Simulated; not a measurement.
# CdCl2, a composed functional: a self-consistent calculation at fixed positions

Program: an electronic-structure code (development build), plane waves with its own PAW datasets. The cell matches entry 1011332 of the Crystallography Open Database, at 1.050 times its volume per atom.

## Input

Lengths are in Å, energies in eV and positions fractional. Keys for the starting density, mixing and convergence are left out.

```yaml
crystal:
  lattice:
    - [6.33206795, 0.0, 0.0]
    - [5.12080332, 3.72457726, 0.0]
    - [5.12080332, 1.66533387, 3.33154183]
  atoms:
    - { symbol: Cd, position: [0.0, 0.0, 0.0] }
    - { symbol: Cl, position: [0.25, 0.25, 0.25] }
    - { symbol: Cl, position: [0.75, 0.75, 0.75] }
kpoints:
  mp_grid: { grid: [5, 5, 5], shift: [0.5, 0.5, 0.5] }
magnetization:
  spin_polarized: false
scf:
  occupations: { method: fermi_dirac }
  lower_state_search: "off"
hamiltonian:
  pseudopotentials: { kind: paw }
  xc:
    exchange: { pbe: { weight: 1.0, kappa: 0.828, mu: 0.2555 } }
    correlation: lda
basis:
  ecutwfc: 420
```

## Result

- Free energy: -10552.3676 eV per cell, -3517.4559 eV per atom (its zero depends on the PAW datasets)
- Energy extrapolated to zero smearing: -10552.3676 eV per cell
- Valence electrons: 34
- k-points at the start of the run: 19
- Spin: not polarised

Electrons near each atom are the smooth valence density's integral over a sphere (radii in Å: Cd 1.40, Cl 1.28). The spheres may overlap, only waves up to 11 Å⁻¹ are summed, and the values aren't ionic charges.

| Atom | Electrons |
|---|---|
| Cd 1 | 18.52 |
| Cl 2 | 6.22 |
| Cl 3 | 6.22 |

Long-wave Fourier components of the smooth valence density, as its integral over the cell times exp(-iG·r), in electrons:

| h k l | d, Å | Re | Im |
|---|---|---|---|
| 1 1 1 | 5.915 | 17.6 | 0.00 |
| 0 0 1 | 3.332 | 14.3 | 0.00 |
| 0 1 0 | 3.332 | 14.3 | 0.00 |
| 1 0 0 | 3.332 | 14.3 | 0.00 |
| 1 0 1 | 3.168 | 6.28 | 0.00 |
| 1 1 0 | 3.168 | 6.28 | 0.00 |
| 0 1 1 | 3.168 | 6.28 | 0.00 |
| 2 2 2 | 2.957 | 6.45 | 0.00 |
| 1 1 2 | 2.694 | 18.5 | 0.00 |
| 1 2 1 | 2.694 | 18.5 | 0.00 |
| 2 1 1 | 2.694 | 18.5 | 0.00 |
| 1 2 2 | 2.452 | 11.4 | 0.00 |
| 2 1 2 | 2.452 | 11.4 | 0.00 |
| 2 2 1 | 2.452 | 11.4 | 0.00 |

This state isn't known to be the ground state.
